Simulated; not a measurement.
# CsAg2PS4, PBE: a self-consistent calculation at fixed positions

Program: an electronic-structure code (development build), plane waves with its own PAW datasets. The cell is a known structure type with other elements put in, then strained and with its atoms displaced. It was generated, and needn't be a real material.

## Input

Lengths are in Å, energies in eV and positions fractional. Keys for the starting density, mixing and convergence are left out.

```yaml
crystal:
  lattice:
    - [-3.355466, 3.324789, 4.193457]
    - [3.435352, -3.391837, 4.313012]
    - [3.425683, 3.462054, -4.248011]
  atoms:
    - { symbol: Cs, position: [0.507098, 0.542819, 0.046491] }
    - { symbol: Ag, position: [0.717168, 0.206173, 0.451903] }
    - { symbol: Ag, position: [0.214111, 0.728785, 0.499539] }
    - { symbol: P, position: [0.951636, 0.018539, 0.964476] }
    - { symbol: S, position: [0.356902, 0.323392, 0.361554] }
    - { symbol: S, position: [0.703733, 0.040815, 0.02081] }
    - { symbol: S, position: [0.97011, 0.975546, 0.672485] }
    - { symbol: S, position: [0.003119, 0.633571, 0.934398] }
kpoints:
  mp_grid: { grid: [4, 4, 4], shift: [0.5, 0.5, 0.0] }
magnetization:
  spin_polarized: false
scf:
  occupations: { method: fermi_dirac }
  lower_state_search: "off"
hamiltonian:
  pseudopotentials: { kind: paw }
  xc: pbe
basis:
  ecutwfc: 420
```

## Result

- Free energy: -25216.2897 eV per cell, -3152.0362 eV per atom (its zero depends on the PAW datasets)
- Energy extrapolated to zero smearing: -25216.2894 eV per cell
- Valence electrons: 76
- k-points at the start of the run: 32
- Spin: not polarised

Electrons near each atom are the smooth valence density's integral over a sphere (radii in Å: Cs 1.40, Ag 1.40, P 1.39, S 1.32). The spheres may overlap, only waves up to 11 Å⁻¹ are summed, and the values aren't ionic charges.

| Atom | Electrons |
|---|---|
| Cs 1 | 6.73 |
| Ag 2 | 18.07 |
| Ag 3 | 17.84 |
| P 4 | 5.81 |
| S 5 | 5.27 |
| S 6 | 5.83 |
| S 7 | 5.72 |
| S 8 | 5.19 |

Long-wave Fourier components of the smooth valence density, as its integral over the cell times exp(-iG·r), in electrons:

| h k l | d, Å | Re | Im |
|---|---|---|---|
| 0 1 0 | 5.389 | 3.57 | 0.57 |
| 0 1 -1 | 5.346 | 5.86 | -0.49 |
| 1 0 -1 | 5.290 | -1.92 | -3.57 |
| 1 0 0 | 5.263 | 2.50 | 2.85 |
| 0 0 1 | 4.875 | -19.1 | -4.04 |
| 1 -1 0 | 4.774 | -19.9 | 1.86 |
| 1 1 -1 | 4.252 | -25.5 | -8.04 |
| 1 -1 -1 | 3.429 | 24.1 | -0.34 |
| 1 -1 1 | 3.393 | 25.9 | 6.13 |
| 0 2 -1 | 3.215 | 30.7 | -4.41 |
| 1 1 0 | 3.208 | 28.7 | 18.9 |
| 1 1 -2 | 3.201 | 30.4 | 11.5 |
| 2 0 -1 | 3.137 | 27.8 | 0.30 |
| 0 1 1 | 2.911 | -8.35 | 4.24 |

This state isn't known to be the ground state.
